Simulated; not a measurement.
# BaMo6S8, PBE: a self-consistent calculation at fixed positions

Program: an electronic-structure code (development build), plane waves with its own PAW datasets. The cell is disordered. It was generated, and needn't be a real material.

## Input

Lengths are in Å, energies in eV and positions fractional. Keys for the starting density, mixing and convergence are left out.

```yaml
crystal:
  lattice:
    - [7.277726, -0.327804, 0.840832]
    - [0.10138, 6.700908, 0.263632]
    - [0.238213, -0.595262, 6.585686]
  atoms:
    - { symbol: Ba, position: [0.292981, 0.619388, 0.967235] }
    - { symbol: Mo, position: [0.844677, 0.571697, 0.927317] }
    - { symbol: Mo, position: [0.656152, 0.909499, 0.780859] }
    - { symbol: Mo, position: [0.294207, 0.116877, 0.888777] }
    - { symbol: Mo, position: [0.207928, 0.719849, 0.486096] }
    - { symbol: Mo, position: [0.910619, 0.005312, 0.091398] }
    - { symbol: Mo, position: [0.569683, 0.301382, 0.151869] }
    - { symbol: S, position: [0.688288, 0.106372, 0.443542] }
    - { symbol: S, position: [0.395116, 0.38705, 0.542601] }
    - { symbol: S, position: [0.205946, 0.248412, 0.287305] }
    - { symbol: S, position: [0.470054, 0.926768, 0.247724] }
    - { symbol: S, position: [0.897062, 0.368481, 0.319308] }
    - { symbol: S, position: [0.054118, 0.370922, 0.614825] }
    - { symbol: S, position: [0.011039, 0.026583, 0.67925] }
    - { symbol: S, position: [0.741631, 0.726262, 0.344916] }
kpoints:
  mp_grid: { grid: [3, 3, 3], shift: [0.0, 0.0, 0.0] }
magnetization:
  spin_polarized: false
scf:
  occupations: { method: fermi_dirac }
  lower_state_search: "off"
hamiltonian:
  pseudopotentials: { kind: paw }
  xc: pbe
basis:
  ecutwfc: 420
```

## Result

- Free energy: -42888.0297 eV per cell, -2859.2020 eV per atom (its zero depends on the PAW datasets)
- Energy extrapolated to zero smearing: -42887.7270 eV per cell
- Valence electrons: 142
- k-points at the start of the run: 14
- Spin: not polarised

Electrons near each atom are the smooth valence density's integral over a sphere (radii in Å: Ba 1.40, Mo 1.40, S 1.32). The spheres may overlap, only waves up to 11 Å⁻¹ are summed, and the values aren't ionic charges.

| Atom | Electrons |
|---|---|
| Ba 1 | 7.46 |
| Mo 2 | 12.21 |
| Mo 3 | 12.23 |
| Mo 4 | 12.25 |
| Mo 5 | 12.22 |
| Mo 6 | 12.24 |
| Mo 7 | 12.32 |
| S 8 | 5.32 |
| S 9 | 5.24 |
| S 10 | 5.32 |
| S 11 | 5.21 |
| S 12 | 5.28 |
| S 13 | 5.40 |
| S 14 | 5.27 |
| S 15 | 5.09 |

Long-wave Fourier components of the smooth valence density, as its integral over the cell times exp(-iG·r), in electrons:

| h k l | d, Å | Re | Im |
|---|---|---|---|
| 1 0 0 | 7.245 | 1.10 | 2.71 |
| 0 1 0 | 6.697 | 10.7 | -3.38 |
| 0 0 1 | 6.531 | 13.8 | -1.96 |
| 1 0 1 | 5.268 | 3.45 | 15.4 |
| 1 -1 0 | 4.962 | 0.17 | -0.70 |
| 1 1 0 | 4.875 | -6.31 | 11.0 |
| 0 1 -1 | 4.789 | 16.6 | -10.1 |
| 0 1 1 | 4.570 | -4.63 | -0.10 |
| 1 0 -1 | 4.519 | -7.24 | 7.60 |
| 1 -1 1 | 4.246 | 7.97 | -10.4 |
| 1 1 1 | 4.042 | -2.12 | -20.9 |
| 1 1 -1 | 3.784 | -11.4 | 12.6 |
| 1 -1 -1 | 3.710 | 17.4 | -16.4 |
| 2 0 0 | 3.623 | -14.5 | 4.53 |

This state isn't known to be the ground state.
